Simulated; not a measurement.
# In4Cd2F8, PBE: a self-consistent calculation at fixed positions

Program: an electronic-structure code (development build), plane waves with its own PAW datasets. The cell is a slab in vacuum. It was generated, and needn't be a real material.

## Input

Lengths are in Å, energies in eV and positions fractional. Keys for the starting density, mixing and convergence are left out.

```yaml
crystal:
  lattice:
    - [6.362038, 0.0, 0.0]
    - [0.068605, -7.367292, 0.0]
    - [0.0, 0.0, 19.9900158]
  atoms:
    - { symbol: In, position: [0.059695, 0.444468, 0.37189028] }
    - { symbol: In, position: [0.380496, 0.95592, 0.52012257] }
    - { symbol: In, position: [0.529988, 0.18998, 0.37285339] }
    - { symbol: In, position: [0.886389, 0.681113, 0.5237218] }
    - { symbol: Cd, position: [0.030291, 0.926738, 0.36413572] }
    - { symbol: Cd, position: [0.382173, 0.432197, 0.52291436] }
    - { symbol: F, position: [0.052484, 0.940427, 0.48028349] }
    - { symbol: F, position: [0.37438, 0.42561, 0.6305911] }
    - { symbol: F, position: [0.529773, 0.695759, 0.48138445] }
    - { symbol: F, position: [0.870899, 0.185944, 0.63359765] }
    - { symbol: F, position: [0.053893, 0.446147, 0.47795497] }
    - { symbol: F, position: [0.368654, 0.933196, 0.62316195] }
    - { symbol: F, position: [0.537109, 0.19074, 0.48229317] }
    - { symbol: F, position: [0.887739, 0.692043, 0.63586428] }
kpoints:
  mp_grid: { grid: [3, 3, 1], shift: [0.0, 0.0, 0.0] }
magnetization:
  spin_polarized: false
scf:
  occupations: { method: fermi_dirac }
hamiltonian:
  pseudopotentials: { kind: paw }
  xc: pbe
basis:
  ecutwfc: 420
```

## Result

- Free energy: -45359.8564 eV per cell, -3239.9897 eV per atom (its zero depends on the PAW datasets)
- Energy extrapolated to zero smearing: -45359.6730 eV per cell
- Valence electrons: 148
- k-points at the start of the run: 5
- Spin: not polarised

Electrons near each atom are the smooth valence density's integral over a sphere (radii in Å: In 1.40, Cd 1.40, F 0.96). The spheres may overlap, only waves up to 11 Å⁻¹ are summed, and the values aren't ionic charges.

| Atom | Electrons |
|---|---|
| In 1 | 11.32 |
| In 2 | 11.33 |
| In 3 | 11.29 |
| In 4 | 11.20 |
| Cd 5 | 18.58 |
| Cd 6 | 18.59 |
| F 7 | 6.65 |
| F 8 | 6.54 |
| F 9 | 6.64 |
| F 10 | 6.39 |
| F 11 | 6.70 |
| F 12 | 6.56 |
| F 13 | 6.71 |
| F 14 | 6.51 |

Long-wave Fourier components of the smooth valence density, as its integral over the cell times exp(-iG·r), in electrons:

| h k l | d, Å | Re | Im |
|---|---|---|---|
| 0 0 1 | 19.990 | -122 | -9.35 |
| 0 0 2 | 9.995 | 62.3 | 10.2 |
| 0 1 0 | 7.367 | -0.03 | -0.42 |
| 0 1 1 | 6.913 | -1.44 | -10.5 |
| 0 1 -1 | 6.913 | 8.18 | 8.03 |
| 0 0 3 | 6.663 | -8.37 | -1.63 |
| 1 0 0 | 6.362 | 4.39 | -19.8 |
| 1 0 1 | 6.062 | -0.66 | 3.81 |
| 1 0 -1 | 6.062 | 4.63 | 31.9 |
| 0 1 2 | 5.930 | -3.51 | 17.3 |
| 0 1 -2 | 5.930 | -18.0 | -7.28 |
| 1 0 2 | 5.367 | -13.8 | 6.24 |
| 1 0 -2 | 5.367 | -18.0 | -32.7 |
| 0 0 4 | 4.997 | -8.50 | -9.55 |

This state isn't known to be the ground state.
